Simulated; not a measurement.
# BiAgCs2Br6, a composed functional: a self-consistent calculation at fixed positions

Program: an electronic-structure code (development build), plane waves with its own PAW datasets. The cell is a known structure type with other elements put in, at an estimated volume. It was generated, and needn't be a real material.

## Input

Lengths are in Å, energies in eV and positions fractional. Keys for the starting density, mixing and convergence are left out.

```yaml
crystal:
  lattice:
    - [0.0, 5.653009, 5.653009]
    - [5.653009, 0.0, 5.653009]
    - [5.653009, 5.653009, 0.0]
  atoms:
    - { symbol: Bi, position: [0.0, 0.0, 0.0] }
    - { symbol: Ag, position: [0.5, 0.5, 0.5] }
    - { symbol: Cs, position: [0.75, 0.75, 0.75] }
    - { symbol: Cs, position: [0.25, 0.25, 0.25] }
    - { symbol: Br, position: [0.7522, 0.7522, 0.2478] }
    - { symbol: Br, position: [0.2478, 0.2478, 0.7522] }
    - { symbol: Br, position: [0.2478, 0.7522, 0.7522] }
    - { symbol: Br, position: [0.7522, 0.2478, 0.2478] }
    - { symbol: Br, position: [0.7522, 0.2478, 0.7522] }
    - { symbol: Br, position: [0.2478, 0.7522, 0.2478] }
kpoints:
  mp_grid: { grid: [3, 3, 3], shift: [0.0, 0.0, 0.0] }
magnetization:
  spin_polarized: false
scf:
  occupations: { method: fermi_dirac, width: 0.1471 }
  lower_state_search: "off"
hamiltonian:
  pseudopotentials: { kind: paw }
  xc: { exchange: r2scan, correlation: pbesol }
basis:
  ecutwfc: 500
```

## Result

- Free energy: -48238.3720 eV per cell, -4823.8372 eV per atom (its zero depends on the PAW datasets)
- Energy extrapolated to zero smearing: -48238.3719 eV per cell
- Valence electrons: 94
- k-points at the start of the run: 4
- Spin: not polarised

Electrons near each atom are the smooth valence density's integral over a sphere (radii in Å: Bi 1.40, Ag 1.40, Cs 1.40, Br 1.40). The spheres may overlap, only waves up to 11 Å⁻¹ are summed, and the values aren't ionic charges.

| Atom | Electrons |
|---|---|
| Bi 1 | 12.58 |
| Ag 2 | 17.86 |
| Cs 3 | 6.67 |
| Cs 4 | 6.67 |
| Br 5 | 6.14 |
| Br 6 | 6.14 |
| Br 7 | 6.14 |
| Br 8 | 6.14 |
| Br 9 | 6.14 |
| Br 10 | 6.14 |

Long-wave Fourier components of the smooth valence density, as its integral over the cell times exp(-iG·r), in electrons:

| h k l | d, Å | Re | Im |
|---|---|---|---|
| 0 0 1 | 6.527 | -4.14 | 0.00 |
| 0 1 0 | 6.527 | -4.14 | 0.00 |
| 1 0 0 | 6.527 | -4.14 | 0.00 |
| 1 1 1 | 6.527 | -4.14 | 0.00 |
| 0 1 1 | 5.653 | 27.1 | 0.00 |
| 1 0 1 | 5.653 | 27.1 | 0.00 |
| 1 1 0 | 5.653 | 27.1 | 0.00 |
| 1 2 1 | 3.997 | 25.3 | 0.00 |
| 2 1 1 | 3.997 | 25.3 | 0.00 |
| 0 1 -1 | 3.997 | 25.3 | 0.00 |
| 1 0 -1 | 3.997 | 25.3 | 0.00 |
| 1 1 2 | 3.997 | 25.3 | 0.00 |
| 1 -1 0 | 3.997 | 25.3 | 0.00 |
| 1 1 -1 | 3.409 | -5.05 | 0.00 |

This state isn't known to be the ground state.
